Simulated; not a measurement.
# RuFe, r2SCAN: a self-consistent calculation at fixed positions

Program: an electronic-structure code (development build), plane waves with its own PAW datasets. The system is an isolated atom, molecule or cluster in a periodic box.

## Input

Lengths are in Å, energies in eV and positions fractional. Keys for the starting density, mixing and convergence are left out.

```yaml
crystal:
  lattice:
    - [12.342837, 0.0, 0.0]
    - [0.0, 11.519572, 0.0]
    - [0.0, 0.0, 13.085033]
  atoms:
    - { symbol: Ru, position: [0.564312, 0.473188716, 0.58993888], spin: 4.0 }
    - { symbol: Fe, position: [0.435688, 0.526811284, 0.41006112], spin: 4.0 }
kpoints:
  mp_grid: { grid: [1, 1, 1], shift: [0.0, 0.0, 0.0] }
magnetization:
  spin_polarized: true
scf:
  occupations: { method: fermi_dirac }
hamiltonian:
  pseudopotentials: { kind: paw }
  xc: r2scan
basis:
  ecutwfc: 500
```

## Result

- Free energy: -10366.9106 eV per cell, -5183.4553 eV per atom (its zero depends on the PAW datasets)
- Energy extrapolated to zero smearing: -10366.8918 eV per cell
- Valence electrons: 32
- k-points at the start of the run: 1
- Spin: collinear
- Total spin moment of the cell: about 7.9 μB

Electrons near each atom are the smooth valence density's integral over a sphere (radii in Å: Ru 1.40, Fe 1.40). The spheres may overlap, only waves up to 11 Å⁻¹ are summed, and the values aren't ionic charges. The spin moments are the program's own, from other spheres that don't overlap.

| Atom | Electrons | Spin moment, μB |
|---|---|---|
| Ru 1 | 14.44 | 2.96 |
| Fe 2 | 14.70 | 3.78 |

Long-wave Fourier components of the smooth valence density, as its integral over the cell times exp(-iG·r), in electrons:

| h k l | d, Å | Re | Im |
|---|---|---|---|
| 0 0 1 | 13.085 | -26.3 | -0.03 |
| 1 0 0 | 12.343 | -28.5 | -0.03 |
| 0 1 0 | 11.520 | -30.5 | 0.02 |
| 1 0 1 | 8.979 | 17.1 | 0.17 |
| 1 0 -1 | 8.979 | 29.8 | -0.03 |
| 0 1 1 | 8.646 | 27.8 | 0.09 |
| 0 1 -1 | 8.646 | 22.3 | -0.14 |
| 1 1 0 | 8.422 | 29.1 | 0.05 |
| 1 -1 0 | 8.422 | 25.2 | 0.15 |
| 1 1 1 | 7.082 | -20.4 | -0.25 |
| 1 1 -1 | 7.082 | -27.6 | 0.10 |
| 1 -1 1 | 7.082 | -12.3 | -0.36 |
| 1 -1 -1 | 7.082 | -29.3 | -0.01 |
| 0 0 2 | 6.543 | 12.3 | 0.40 |

This state isn't known to be the ground state.
